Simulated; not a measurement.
# Rh2S6P2, PBE with spin-orbit coupling: a self-consistent calculation at fixed positions

Program: an electronic-structure code (development build), plane waves with its own PAW datasets. The cell is a known structure type with other elements put in, at an estimated volume. It was generated, and needn't be a real material.

## Input

Lengths are in Å, energies in eV and positions fractional. Keys for the starting density, mixing and convergence are left out.

```yaml
crystal:
  lattice:
    - [6.069348, 0.0, 0.0]
    - [-3.034674, 5.256213, 0.0]
    - [0.0, -3.504139, 6.379573]
  atoms:
    - { symbol: Rh, position: [0.16788, 0.33576, 0.50364] }
    - { symbol: Rh, position: [0.83212, 0.66424, 0.49636] }
    - { symbol: S, position: [0.41104, 0.15724, 0.24522] }
    - { symbol: S, position: [0.08798, 0.49902, 0.24522] }
    - { symbol: S, position: [0.7462, 0.83418, 0.24522] }
    - { symbol: S, position: [0.58896, 0.84276, 0.75478] }
    - { symbol: S, position: [0.91202, 0.50098, 0.75478] }
    - { symbol: S, position: [0.2538, 0.16582, 0.75478] }
    - { symbol: P, position: [0.44516, 0.89032, 0.33548] }
    - { symbol: P, position: [0.55484, 0.10968, 0.66452] }
kpoints:
  mp_grid: { grid: [4, 4, 3], shift: [0.0, 0.0, 0.0] }
magnetization:
  noncollinear: true
  spin_orbit: true
scf:
  occupations: { method: cold, width: 0.1847 }
hamiltonian:
  pseudopotentials: { kind: paw_fr }
  xc: pbe
basis:
  ecutwfc: 420
```

## Result

- Free energy: -19734.6634 eV per cell, -1973.4663 eV per atom (its zero depends on the PAW datasets)
- Energy extrapolated to zero smearing: -19734.6538 eV per cell
- Valence electrons: 80
- k-points at the start of the run: 26
- Spin: spinor wavefunctions, with every site's spin moment under 0.01 μB

Electrons near each atom are the smooth valence density's integral over a sphere (radii in Å: Rh 1.40, S 1.32, P 1.39). The spheres may overlap, only waves up to 11 Å⁻¹ are summed, and the values aren't ionic charges.

| Atom | Electrons |
|---|---|
| Rh 1 | 15.98 |
| Rh 2 | 15.98 |
| S 3 | 5.34 |
| S 4 | 5.34 |
| S 5 | 5.34 |
| S 6 | 5.34 |
| S 7 | 5.34 |
| S 8 | 5.34 |
| P 9 | 5.45 |
| P 10 | 5.45 |

Long-wave Fourier components of the smooth valence density, as its integral over the cell times exp(-iG·r), in electrons:

| h k l | d, Å | Re | Im |
|---|---|---|---|
| 0 0 1 | 6.380 | -33.4 | 0.00 |
| 1 0 0 | 5.069 | 7.57 | 0.00 |
| 1 -1 0 | 5.069 | 7.57 | 0.00 |
| 0 1 -1 | 5.069 | 7.57 | 0.00 |
| 1 0 -1 | 4.607 | -8.88 | 0.00 |
| 1 -1 1 | 4.607 | -8.88 | 0.00 |
| 0 1 0 | 4.607 | -8.88 | 0.00 |
| 0 1 -2 | 3.538 | -10.9 | 0.00 |
| 1 0 1 | 3.538 | -10.9 | 0.00 |
| 1 -1 -1 | 3.538 | -10.9 | 0.00 |
| 0 0 2 | 3.190 | 3.91 | 0.00 |
| 0 1 1 | 3.094 | 12.3 | 0.00 |
| 1 0 -2 | 3.094 | 12.3 | 0.00 |
| 1 -1 2 | 3.094 | 12.3 | 0.00 |

This state isn't known to be the ground state.
